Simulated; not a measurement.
# Al2Ag2Te4, r2SCAN: a self-consistent calculation at fixed positions

Program: an electronic-structure code (development build), plane waves with its own PAW datasets. The cell is strained, with displaced atoms. It was generated, and needn't be a real material.

## Input

Lengths are in Å, energies in eV and positions fractional. Keys for the starting density, mixing and convergence are left out.

```yaml
crystal:
  lattice:
    - [-0.043386, 6.472108, -0.040703]
    - [6.4133, -0.043386, 0.042616]
    - [3.14492, 3.252601, -6.047958]
  atoms:
    - { symbol: Al, position: [0.502283, 0.520192, 0.974265] }
    - { symbol: Al, position: [0.236388, 0.731495, 0.508722] }
    - { symbol: Ag, position: [0.955064, 0.00145, 0.033207] }
    - { symbol: Ag, position: [0.76071, 0.243331, 0.494271] }
    - { symbol: Te, position: [0.355138, 0.399704, 0.760595] }
    - { symbol: Te, position: [0.566586, 0.069801, 0.279246] }
    - { symbol: Te, position: [0.858857, 0.810371, 0.775111] }
    - { symbol: Te, position: [0.155275, 0.65043, 0.222279] }
kpoints:
  mp_grid: { grid: [3, 3, 3], shift: [0.5, 0.0, 0.0] }
magnetization:
  spin_polarized: false
scf:
  occupations: { method: fermi_dirac, width: 0.057 }
  lower_state_search: "off"
hamiltonian:
  pseudopotentials: { kind: paw }
  xc: r2scan
basis:
  ecutwfc: 500
```

## Result

- Free energy: -44270.4519 eV per cell, -5533.8065 eV per atom (its zero depends on the PAW datasets)
- Energy extrapolated to zero smearing: -44270.4519 eV per cell
- Valence electrons: 108
- k-points at the start of the run: 14
- Spin: not polarised

Electrons near each atom are the smooth valence density's integral over a sphere (radii in Å: Al 1.40, Ag 1.40, Te 1.40). The spheres may overlap, only waves up to 11 Å⁻¹ are summed, and the values aren't ionic charges.

| Atom | Electrons |
|---|---|
| Al 1 | 2.13 |
| Al 2 | 2.18 |
| Ag 3 | 18.07 |
| Ag 4 | 17.90 |
| Te 5 | 14.24 |
| Te 6 | 14.27 |
| Te 7 | 14.29 |
| Te 8 | 14.20 |

Long-wave Fourier components of the smooth valence density, as the integral over the cell of the density times exp(-iG·r), in electrons:

| h k l | d, Å | Re | Im |
|---|---|---|---|
| 0 0 1 | 6.048 | 2.54 | -3.53 |
| 1 0 1 | 5.736 | 13.5 | -11.2 |
| 0 1 0 | 5.697 | 13.9 | -5.09 |
| 1 0 0 | 5.677 | 11.0 | 13.8 |
| 0 1 1 | 5.635 | 10.5 | 5.45 |
| 1 -1 0 | 4.586 | -1.66 | 6.29 |
| 1 1 1 | 4.525 | -1.15 | 1.74 |
| 1 -1 1 | 3.687 | 33.1 | 42.8 |
| 1 1 0 | 3.624 | 21.1 | 42.3 |
| 1 -1 -1 | 3.622 | 30.3 | -37.6 |
| 1 1 2 | 3.622 | 33.9 | -43.7 |
| 1 0 2 | 3.442 | 10.6 | 11.5 |
| 0 1 -1 | 3.434 | 9.64 | 27.4 |
| 1 0 -1 | 3.403 | 17.5 | -11.6 |

This state isn't known to be the ground state.
